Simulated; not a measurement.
# NiBaTb2O5, PBE: a self-consistent calculation at fixed positions

Program: an electronic-structure code (development build), plane waves with its own PAW datasets. The cell matches entry 2002502 of the Crystallography Open Database, at 1.004 times its volume per atom.

## Input

Lengths are in Å, energies in eV and positions fractional. Keys for the starting density, mixing and convergence are left out.

```yaml
crystal:
  lattice:
    - [0.0, 5.808317, 0.0]
    - [3.788425, 0.0, 0.0]
    - [1.894212, 2.904158, -5.711678]
  atoms:
    - { symbol: Ni, position: [0.5, 0.5, 0.0], spin: 2.0 }
    - { symbol: Ba, position: [0.0, 0.0, 0.0], spin: 0.0 }
    - { symbol: Tb, position: [0.7028, 0.2028, 0.5944], spin: 6.0 }
    - { symbol: Tb, position: [0.2972, 0.7972, 0.4056], spin: 6.0 }
    - { symbol: O, position: [0.086, 0.325, 0.35], spin: 0.0 }
    - { symbol: O, position: [0.564, 0.325, 0.35], spin: 0.0 }
    - { symbol: O, position: [0.914, 0.675, 0.65], spin: 0.0 }
    - { symbol: O, position: [0.436, 0.675, 0.65], spin: 0.0 }
    - { symbol: O, position: [0.5, 0.0, 0.0], spin: 0.0 }
kpoints:
  mp_grid: { grid: [4, 5, 3], shift: [0.0, 0.0, 0.0] }
magnetization:
  spin_polarized: true
  magnetic_field: -2.95
scf:
  occupations: { method: fermi_dirac }
hamiltonian:
  pseudopotentials: { kind: paw }
  xc: pbe
basis:
  ecutwfc: 420
```

## Result

- Free energy: -34523.7493 eV per cell, -3835.9721 eV per atom (its zero depends on the PAW datasets)
- Energy extrapolated to zero smearing: -34523.5947 eV per cell
- Valence electrons: 96
- k-points at the start of the run: 31
- Spin: collinear
- Total spin moment of the cell: about -14.0 μB

Electrons near each atom are the smooth valence density's integral over a sphere (radii in Å: Ni 1.38, Ba 1.40, Tb 1.40, O 0.95). The spheres may overlap, only waves up to 11 Å⁻¹ are summed, and the values aren't ionic charges. The spin moments are the program's own, from other spheres that don't overlap.

| Atom | Electrons | Spin moment, μB |
|---|---|---|
| Ni 1 | 17.81 | -1.09 |
| Ba 2 | 7.33 | 0.01 |
| Tb 3 | 17.15 | -5.94 |
| Tb 4 | 17.15 | -5.94 |
| O 5 | 5.70 | -0.12 |
| O 6 | 5.70 | -0.12 |
| O 7 | 5.70 | -0.12 |
| O 8 | 5.70 | -0.12 |
| O 9 | 5.76 | -0.09 |

Long-wave Fourier components of the smooth valence density, as its integral over the cell times exp(-iG·r), in electrons:

| h k l | d, Å | Re | Im |
|---|---|---|---|
| 0 0 1 | 5.712 | -10.8 | 0.00 |
| 1 0 0 | 5.178 | -24.9 | 0.00 |
| 1 0 1 | 5.178 | -24.9 | 0.00 |
| 0 1 0 | 3.596 | -6.61 | 0.00 |
| 0 1 1 | 3.596 | -6.61 | 0.00 |
| 1 0 2 | 3.184 | 5.19 | 0.00 |
| 1 0 -1 | 3.184 | 5.19 | 0.00 |
| 1 1 1 | 3.173 | -9.83 | 0.00 |
| 1 -1 0 | 3.173 | -9.83 | 0.00 |
| 2 0 1 | 2.904 | 25.6 | 0.00 |
| 0 0 2 | 2.856 | 23.6 | 0.00 |
| 1 1 0 | 2.774 | 29.0 | 0.00 |
| 1 -1 1 | 2.774 | 29.0 | 0.00 |
| 1 1 2 | 2.774 | 29.0 | 0.00 |

This state isn't known to be the ground state. An open f shell has many self-consistent states, and a run often ends in a higher one.
